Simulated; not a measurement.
# O3CoCa, LDA +U: a self-consistent calculation at fixed positions

Program: an electronic-structure code (development build), plane waves with its own PAW datasets. The cell is a known structure type with other elements put in, then strained and with its atoms displaced. It was generated, and needn't be a real material.

## Input

Lengths are in Å, energies in eV and positions fractional. Keys for the starting density, mixing and convergence are left out.

```yaml
crystal:
  lattice:
    - [3.739016, -0.081725, 0.079043]
    - [-0.081725, 3.829066, 0.036502]
    - [0.079043, 0.036502, 3.847322]
  atoms:
    - { symbol: O, position: [0.513443, 0.565536, 0.989874] }
    - { symbol: O, position: [0.989391, 0.461514, 0.487706] }
    - { symbol: O, position: [0.458685, 0.966567, 0.480318] }
    - { symbol: Co, position: [0.471361, 0.453414, 0.493695], spin: 3.0 }
    - { symbol: Ca, position: [0.044837, 0.996804, 0.023787] }
kpoints:
  mp_grid: { grid: [5, 5, 5], shift: [0.0, 0.0, 0.0] }
magnetization:
  spin_polarized: true
  magnetic_field: -357.73
scf:
  occupations: { method: fermi_dirac, width: 0.0301 }
hamiltonian:
  pseudopotentials: { kind: paw }
  xc: lda
  hubbard:
    projectors: all-electron-ortho-atomic
    sites: [{ species: Co, l: d, u_eff: 1.88 }]
basis:
  ecutwfc: 420
```

## Result

- Free energy: -8500.5606 eV per cell, -1700.1121 eV per atom (its zero depends on the PAW datasets)
- Energy extrapolated to zero smearing: -8500.5572 eV per cell
- Valence electrons: 45
- k-points at the start of the run: 63
- Spin: collinear
- Total spin moment of the cell: about -2.0 μB

Electrons near each atom are the smooth valence density's integral over a sphere (radii in Å: O 0.95, Co 1.39, Ca 1.40). The spheres may overlap, only waves up to 11 Å⁻¹ are summed, and the values aren't ionic charges. The spin moments are the program's own, from other spheres that don't overlap.

| Atom | Electrons | Spin moment, μB |
|---|---|---|
| O 1 | 5.56 | -0.05 |
| O 2 | 5.62 | -0.19 |
| O 3 | 5.60 | -0.10 |
| Co 4 | 17.78 | -1.51 |
| Ca 5 | 8.47 | -0.01 |

Eigenvalues of the Hubbard occupation matrices (spin up; spin down):

- Co 4 3d: 0.36 0.41 0.60 0.64 0.84; 0.70 0.73 0.98 1.00 1.00

Long-wave Fourier components of the smooth valence density, as its integral over the cell times exp(-iG·r), in electrons:

| h k l | d, Å | Re | Im |
|---|---|---|---|
| 0 0 1 | 3.844 | -12.1 | -2.25 |
| 0 1 0 | 3.826 | -11.0 | -1.95 |
| 1 0 0 | 3.734 | -11.9 | -4.82 |
| 0 1 1 | 2.740 | 12.3 | 4.57 |
| 1 0 1 | 2.737 | 11.8 | 1.45 |
| 1 -1 0 | 2.733 | 12.3 | -1.03 |
| 0 1 -1 | 2.684 | 12.6 | 6.03 |
| 1 0 -1 | 2.623 | 12.3 | 2.15 |
| 1 1 0 | 2.615 | 11.1 | -1.00 |
| 1 -1 1 | 2.245 | 3.38 | 0.52 |
| 1 -1 -1 | 2.210 | 3.79 | 0.73 |
| 1 1 1 | 2.208 | 3.78 | -4.96 |
| 1 1 -1 | 2.120 | 3.68 | -4.53 |
| 0 0 2 | 1.922 | 20.6 | 1.22 |

This state isn't known to be the ground state.
